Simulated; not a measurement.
# Gd2Pb6, PBE: a self-consistent calculation at fixed positions

Program: an electronic-structure code (development build), plane waves with its own PAW datasets. The cell is strained, with displaced atoms. It was generated, and needn't be a real material.

## Input

Lengths are in Å, energies in eV and positions fractional. Keys for the starting density, mixing and convergence are left out.

```yaml
crystal:
  lattice:
    - [4.866354, -0.030205, -4.809582]
    - [-0.00071, 4.878149, 0.029496]
    - [4.921286, 0.028786, 4.864513]
  atoms:
    - { symbol: Gd, position: [0.001385, 0.052551, 0.016733] }
    - { symbol: Gd, position: [0.474426, 0.043126, 0.47335] }
    - { symbol: Pb, position: [0.251437, 0.437523, 0.737545] }
    - { symbol: Pb, position: [0.740718, 0.559368, 0.265413] }
    - { symbol: Pb, position: [0.010072, 0.036727, 0.530361] }
    - { symbol: Pb, position: [0.490341, 0.912645, 0.018204] }
    - { symbol: Pb, position: [0.233734, 0.49918, 0.161554] }
    - { symbol: Pb, position: [0.750185, 0.508002, 0.777822] }
kpoints:
  mp_grid: { grid: [3, 4, 3], shift: [0.0, 0.5, 0.0] }
magnetization:
  spin_polarized: true
scf:
  occupations: { method: fermi_dirac }
hamiltonian:
  pseudopotentials: { kind: paw }
  xc: pbe
basis:
  ecutwfc: 420
```

## Result

- Free energy: -90103.7566 eV per cell, -11262.9696 eV per atom (its zero depends on the PAW datasets)
- Energy extrapolated to zero smearing: -90103.6415 eV per cell
- Valence electrons: 120
- k-points at the start of the run: 18
- Spin: collinear
- Total spin moment of the cell: about 0.0 μB

Electrons near each atom are the smooth valence density's integral over a sphere (radii in Å: Gd 1.40, Pb 1.40). The spheres may overlap, only waves up to 11 Å⁻¹ are summed, and the values aren't ionic charges. The spin moments are the program's own, from other spheres that don't overlap.

| Atom | Electrons | Spin moment, μB |
|---|---|---|
| Gd 1 | 15.78 | 6.86 |
| Gd 2 | 15.70 | -6.87 |
| Pb 3 | 12.15 | 0.00 |
| Pb 4 | 12.08 | 0.00 |
| Pb 5 | 12.07 | 0.00 |
| Pb 6 | 12.16 | 0.00 |
| Pb 7 | 12.20 | 0.00 |
| Pb 8 | 12.03 | 0.00 |

Long-wave Fourier components of the smooth valence density, as the integral over the cell of the density times exp(-iG·r), in electrons:

| h k l | d, Å | Re | Im |
|---|---|---|---|
| 0 0 1 | 6.919 | 6.70 | -1.72 |
| 1 0 0 | 6.841 | 0.67 | -4.14 |
| 1 0 1 | 4.894 | 8.62 | 1.85 |
| 0 1 0 | 4.878 | 5.14 | -4.97 |
| 1 0 -1 | 4.837 | 5.78 | -5.53 |
| 0 1 1 | 4.003 | 0.29 | 2.61 |
| 1 -1 0 | 3.989 | 8.81 | 4.84 |
| 0 1 -1 | 3.971 | -12.8 | 9.97 |
| 1 1 0 | 3.955 | -7.34 | -11.3 |
| 0 0 2 | 3.459 | 9.79 | -8.17 |
| 1 -1 -1 | 3.455 | 4.64 | 10.2 |
| 1 -1 1 | 3.455 | 4.28 | 18.2 |
| 1 1 1 | 3.454 | 6.40 | -1.46 |
| 2 0 0 | 3.421 | 5.49 | 0.82 |

This state isn't known to be the ground state.
